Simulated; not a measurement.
# Os8Zr4, PBEsol with spin-orbit coupling: a self-consistent calculation at fixed positions

Program: an electronic-structure code (development build), plane waves with its own PAW datasets. The cell matches entry 1539255 of the Crystallography Open Database, at 1.028 times its volume per atom.

## Input

Lengths are in Å, energies in eV and positions fractional. Keys for the starting density, mixing and convergence are left out.

```yaml
crystal:
  lattice:
    - [5.236577, 0.0, 0.0]
    - [-2.618288, 4.535013, 0.0]
    - [0.0, 0.0, 8.604173]
  atoms:
    - { symbol: Os, position: [0.833, 0.666, 0.25] }
    - { symbol: Os, position: [0.167, 0.833, 0.75] }
    - { symbol: Os, position: [0.334, 0.167, 0.25] }
    - { symbol: Os, position: [0.167, 0.334, 0.75] }
    - { symbol: Os, position: [0.833, 0.167, 0.25] }
    - { symbol: Os, position: [0.666, 0.833, 0.75] }
    - { symbol: Zr, position: [0.3333, 0.6667, 0.056] }
    - { symbol: Zr, position: [0.6666, 0.3333, 0.556] }
    - { symbol: Zr, position: [0.3333, 0.6667, 0.444] }
    - { symbol: Zr, position: [0.6667, 0.3334, 0.944] }
    - { symbol: Os, position: [0.0, 0.0, 0.0] }
    - { symbol: Os, position: [0.0, 0.0, 0.5] }
kpoints:
  mp_grid: { grid: [4, 4, 2], shift: [0.0, 0.0, 0.5] }
magnetization:
  noncollinear: true
  spin_orbit: true
scf:
  occupations: { method: cold, width: 0.0615 }
hamiltonian:
  pseudopotentials: { kind: paw_fr }
  xc: pbesol
basis:
  ecutwfc: 420
```

## Result

- Free energy: -106760.3197 eV per cell, -8896.6933 eV per atom (its zero depends on the PAW datasets)
- Energy extrapolated to zero smearing: -106760.3236 eV per cell
- Valence electrons: 176
- k-points at the start of the run: 10
- Spin: spinor wavefunctions, with every site's spin moment under 0.01 μB

Electrons near each atom are the smooth valence density's integral over a sphere (radii in Å: Os 1.40, Zr 1.40). The spheres may overlap, only waves up to 11 Å⁻¹ are summed, and the values aren't ionic charges.

| Atom | Electrons |
|---|---|
| Os 1 | 15.09 |
| Os 2 | 15.09 |
| Os 3 | 15.09 |
| Os 4 | 15.09 |
| Os 5 | 15.09 |
| Os 6 | 15.09 |
| Zr 7 | 10.02 |
| Zr 8 | 10.02 |
| Zr 9 | 10.02 |
| Zr 10 | 10.02 |
| Os 11 | 15.08 |
| Os 12 | 15.08 |

Long-wave Fourier components of the smooth valence density, as its integral over the cell times exp(-iG·r), in electrons:

| h k l | d, Å | Re | Im |
|---|---|---|---|
| 0 1 0 | 4.535 | 19.7 | 0.00 |
| 1 0 0 | 4.535 | 19.7 | 0.00 |
| 1 -1 0 | 4.535 | 19.7 | -0.01 |
| 0 0 2 | 4.302 | -22.7 | 0.00 |
| 0 1 1 | 4.012 | -10.7 | 0.00 |
| 0 1 -1 | 4.012 | 10.7 | 0.00 |
| 1 0 1 | 4.012 | 10.7 | 0.00 |
| 1 0 -1 | 4.012 | -10.7 | 0.00 |
| 1 -1 1 | 4.012 | -10.7 | 0.00 |
| 1 -1 -1 | 4.012 | 10.7 | 0.00 |
| 0 1 2 | 3.121 | 0.23 | 0.00 |
| 0 1 -2 | 3.121 | 0.23 | 0.00 |
| 1 0 2 | 3.121 | 0.23 | 0.00 |
| 1 0 -2 | 3.121 | 0.23 | 0.00 |

This state isn't known to be the ground state.
